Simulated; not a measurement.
# Cr3AlB4, PBE: a self-consistent calculation at fixed positions

Program: an electronic-structure code (development build), plane waves with its own PAW datasets. The cell is disordered. It was generated, and needn't be a real material.

## Input

Lengths are in Å, energies in eV and positions fractional. Keys for the starting density, mixing and convergence are left out.

```yaml
crystal:
  lattice:
    - [4.542096, 0.045813, 0.4632]
    - [0.294117, 3.897159, 0.094285]
    - [-0.234109, -0.235599, 4.37375]
  atoms:
    - { symbol: Cr, position: [0.570551, 0.349727, 0.780491] }
    - { symbol: Cr, position: [0.309236, 0.604106, 0.240572] }
    - { symbol: Cr, position: [0.828276, 0.386433, 0.287651] }
    - { symbol: Al, position: [0.896717, 0.869836, 0.000305] }
    - { symbol: B, position: [0.481119, 0.080597, 0.183781] }
    - { symbol: B, position: [0.085231, 0.23802, 0.667274] }
    - { symbol: B, position: [0.968156, 0.814244, 0.547781] }
    - { symbol: B, position: [0.577009, 0.871566, 0.531576] }
kpoints:
  mp_grid: { grid: [4, 5, 4], shift: [0.0, 0.5, 0.5] }
magnetization:
  spin_polarized: false
scf:
  occupations: { method: fermi_dirac }
  lower_state_search: "off"
hamiltonian:
  pseudopotentials: { kind: paw }
  xc: pbe
basis:
  ecutwfc: 420
```

## Result

- Free energy: -11289.3254 eV per cell, -1411.1657 eV per atom (its zero depends on the PAW datasets)
- Energy extrapolated to zero smearing: -11289.2111 eV per cell
- Valence electrons: 57
- k-points at the start of the run: 40
- Spin: not polarised

Electrons near each atom are the smooth valence density's integral over a sphere (radii in Å: Cr 1.40, Al 1.40, B 1.15). The spheres may overlap, only waves up to 11 Å⁻¹ are summed, and the values aren't ionic charges.

| Atom | Electrons |
|---|---|
| Cr 1 | 13.91 |
| Cr 2 | 14.18 |
| Cr 3 | 14.31 |
| Al 4 | 3.07 |
| B 5 | 3.15 |
| B 6 | 2.72 |
| B 7 | 3.18 |
| B 8 | 3.12 |

Long-wave Fourier components of the smooth valence density, as its integral over the cell times exp(-iG·r), in electrons:

| h k l | d, Å | Re | Im |
|---|---|---|---|
| 1 0 0 | 4.543 | -8.13 | 5.36 |
| 0 0 1 | 4.378 | -2.60 | -10.4 |
| 0 1 0 | 3.892 | -18.6 | -8.12 |
| 1 0 1 | 3.235 | -8.39 | -8.97 |
| 1 1 0 | 3.095 | 15.8 | 1.09 |
| 1 0 -1 | 3.075 | 0.66 | 4.86 |
| 0 1 -1 | 2.965 | -7.62 | -9.46 |
| 0 1 1 | 2.856 | 6.52 | 7.06 |
| 1 -1 0 | 2.833 | -8.97 | -3.15 |
| 1 1 1 | 2.532 | -4.69 | 1.75 |
| 1 1 -1 | 2.522 | 8.55 | 4.41 |
| 1 -1 1 | 2.446 | 12.8 | 11.1 |
| 1 -1 -1 | 2.317 | -9.96 | -12.6 |
| 2 0 0 | 2.271 | -2.67 | 4.80 |

This state isn't known to be the ground state.
